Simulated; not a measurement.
# MgN2Be2, PBE: a self-consistent calculation at fixed positions

Program: an electronic-structure code (development build), plane waves with its own PAW datasets. The cell is strained, with displaced atoms. It was generated, and needn't be a real material.

## Input

Lengths are in Å, energies in eV and positions fractional. Keys for the starting density, mixing and convergence are left out.

```yaml
crystal:
  lattice:
    - [1.432754, 2.519576, -0.004461]
    - [-1.43074, 2.518413, -0.007522]
    - [0.005269, -0.011911, 4.963435]
  atoms:
    - { symbol: Mg, position: [0.02824, 0.981271, 0.979615] }
    - { symbol: "N", position: [0.366797, 0.307485, 0.278784] }
    - { symbol: "N", position: [0.687138, 0.655472, 0.728468] }
    - { symbol: Be, position: [0.328263, 0.327809, 0.625493] }
    - { symbol: Be, position: [0.625583, 0.674102, 0.373457] }
kpoints:
  mp_grid: { grid: [7, 7, 4], shift: [0.0, 0.5, 0.0] }
magnetization:
  spin_polarized: false
scf:
  occupations: { method: methfessel_paxton, width: 0.1226 }
  lower_state_search: "off"
hamiltonian:
  pseudopotentials: { kind: paw }
  xc: pbe
basis:
  ecutwfc: 420
```

## Result

- Free energy: -2882.0587 eV per cell, -576.4117 eV per atom (its zero depends on the PAW datasets)
- Energy extrapolated to zero smearing: -2882.0587 eV per cell
- Valence electrons: 24
- k-points at the start of the run: 99
- Spin: not polarised

Electrons near each atom are the smooth valence density's integral over a sphere (radii in Å: Mg 1.40, N 1.02, Be 1.31). The spheres may overlap, only waves up to 11 Å⁻¹ are summed, and the values aren't ionic charges.

| Atom | Electrons |
|---|---|
| Mg 1 | 9.95 |
| N 2 | 5.21 |
| N 3 | 5.24 |
| Be 4 | 4.01 |
| Be 5 | 4.01 |

Long-wave Fourier components of the smooth valence density, as the integral over the cell of the density times exp(-iG·r), in electrons:

| h k l | d, Å | Re | Im |
|---|---|---|---|
| 0 0 1 | 4.963 | 5.28 | 1.09 |
| 1 1 0 | 2.519 | 3.19 | -0.27 |
| 1 0 0 | 2.490 | 2.86 | -0.66 |
| 0 1 0 | 2.489 | 3.45 | 0.45 |
| 0 0 2 | 2.482 | 0.63 | 1.94 |
| 1 1 -1 | 2.251 | 2.49 | -0.97 |
| 1 1 1 | 2.242 | 10.8 | 0.00 |
| 0 1 -1 | 2.228 | 10.8 | 0.64 |
| 1 0 -1 | 2.226 | 10.5 | -2.56 |
| 1 0 1 | 2.225 | 2.82 | 0.51 |
| 0 1 1 | 2.221 | 2.29 | 1.11 |
| 1 1 -2 | 1.772 | 7.44 | -1.68 |
| 1 1 2 | 1.764 | 5.90 | 1.01 |
| 0 1 -2 | 1.761 | 5.77 | -0.68 |

This state isn't known to be the ground state.
